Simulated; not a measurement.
# Al11Ta4, a composed functional: a self-consistent calculation at fixed positions

Program: an electronic-structure code (development build), plane waves with its own PAW datasets. The cell is a known structure type with other elements put in, at an estimated volume. It was generated, and needn't be a real material.

## Input

Lengths are in Å, energies in eV and positions fractional. Keys for the starting density, mixing and convergence are left out.

```yaml
crystal:
  lattice:
    - [5.156696, 0.0, 0.0]
    - [-2.338002, 8.677054, 0.0]
    - [-0.928985, -0.190246, 5.023442]
  atoms:
    - { symbol: Al, position: [0.7196, 0.3702, 0.1802] }
    - { symbol: Al, position: [0.2804, 0.6298, 0.8198] }
    - { symbol: Al, position: [0.0, 0.0, 0.0] }
    - { symbol: Al, position: [0.8932, 0.1242, 0.4833] }
    - { symbol: Al, position: [0.1068, 0.8758, 0.5167] }
    - { symbol: Ta, position: [0.85543, 0.39943, 0.69743] }
    - { symbol: Ta, position: [0.14457, 0.60057, 0.30257] }
    - { symbol: Al, position: [0.1705, 0.3214, 0.0547] }
    - { symbol: Al, position: [0.8295, 0.6786, 0.9453] }
    - { symbol: Al, position: [0.5327, 0.1255, 0.8439] }
    - { symbol: Al, position: [0.4673, 0.8745, 0.1561] }
    - { symbol: Ta, position: [0.38915, 0.13307, 0.33365] }
    - { symbol: Ta, position: [0.61085, 0.86693, 0.66635] }
    - { symbol: Al, position: [0.3316, 0.3717, 0.5738] }
    - { symbol: Al, position: [0.6684, 0.6283, 0.4262] }
kpoints:
  mp_grid: { grid: [4, 2, 4], shift: [0.0, 0.0, 0.0] }
magnetization:
  spin_polarized: false
scf:
  occupations: { method: gaussian, width: 0.0106 }
  lower_state_search: "off"
hamiltonian:
  pseudopotentials: { kind: paw }
  xc: { exchange: { rpw86: 0.39, rpbe: 0.61 }, correlation: pbe }
basis:
  ecutwfc: 420
```

## Result

- Free energy: -45849.2326 eV per cell, -3056.6155 eV per atom (its zero depends on the PAW datasets)
- Energy extrapolated to zero smearing: -45849.2323 eV per cell
- Valence electrons: 85
- k-points at the start of the run: 20
- Spin: not polarised

Electrons near each atom are the smooth valence density's integral over a sphere (radii in Å: Al 1.40, Ta 1.40). The spheres may overlap, only waves up to 11 Å⁻¹ are summed, and the values aren't ionic charges.

| Atom | Electrons |
|---|---|
| Al 1 | 2.65 |
| Al 2 | 2.65 |
| Al 3 | 2.57 |
| Al 4 | 2.45 |
| Al 5 | 2.45 |
| Ta 6 | 11.57 |
| Ta 7 | 11.57 |
| Al 8 | 2.58 |
| Al 9 | 2.58 |
| Al 10 | 2.46 |
| Al 11 | 2.46 |
| Ta 12 | 11.73 |
| Ta 13 | 11.73 |
| Al 14 | 2.60 |
| Al 15 | 2.60 |

Long-wave Fourier components of the smooth valence density, as its integral over the cell times exp(-iG·r), in electrons:

| h k l | d, Å | Re | Im |
|---|---|---|---|
| 0 1 0 | 8.671 | -2.70 | 0.00 |
| 0 0 1 | 5.023 | -14.8 | 0.00 |
| 1 0 0 | 4.893 | -2.66 | 0.00 |
| 1 -1 0 | 4.840 | -17.2 | 0.00 |
| 0 1 -1 | 4.420 | 0.98 | 0.00 |
| 0 2 0 | 4.335 | 3.04 | 0.00 |
| 0 1 1 | 4.277 | -3.04 | 0.00 |
| 1 0 -1 | 3.883 | 23.5 | 0.00 |
| 1 1 0 | 3.851 | -16.4 | 0.00 |
| 1 -1 -1 | 3.807 | 14.5 | 0.00 |
| 1 -2 0 | 3.774 | 25.2 | 0.00 |
| 0 2 -1 | 3.345 | 23.2 | 0.00 |
| 1 1 -1 | 3.328 | -7.41 | 0.00 |
| 1 -1 1 | 3.233 | -5.18 | 0.00 |

This state isn't known to be the ground state.
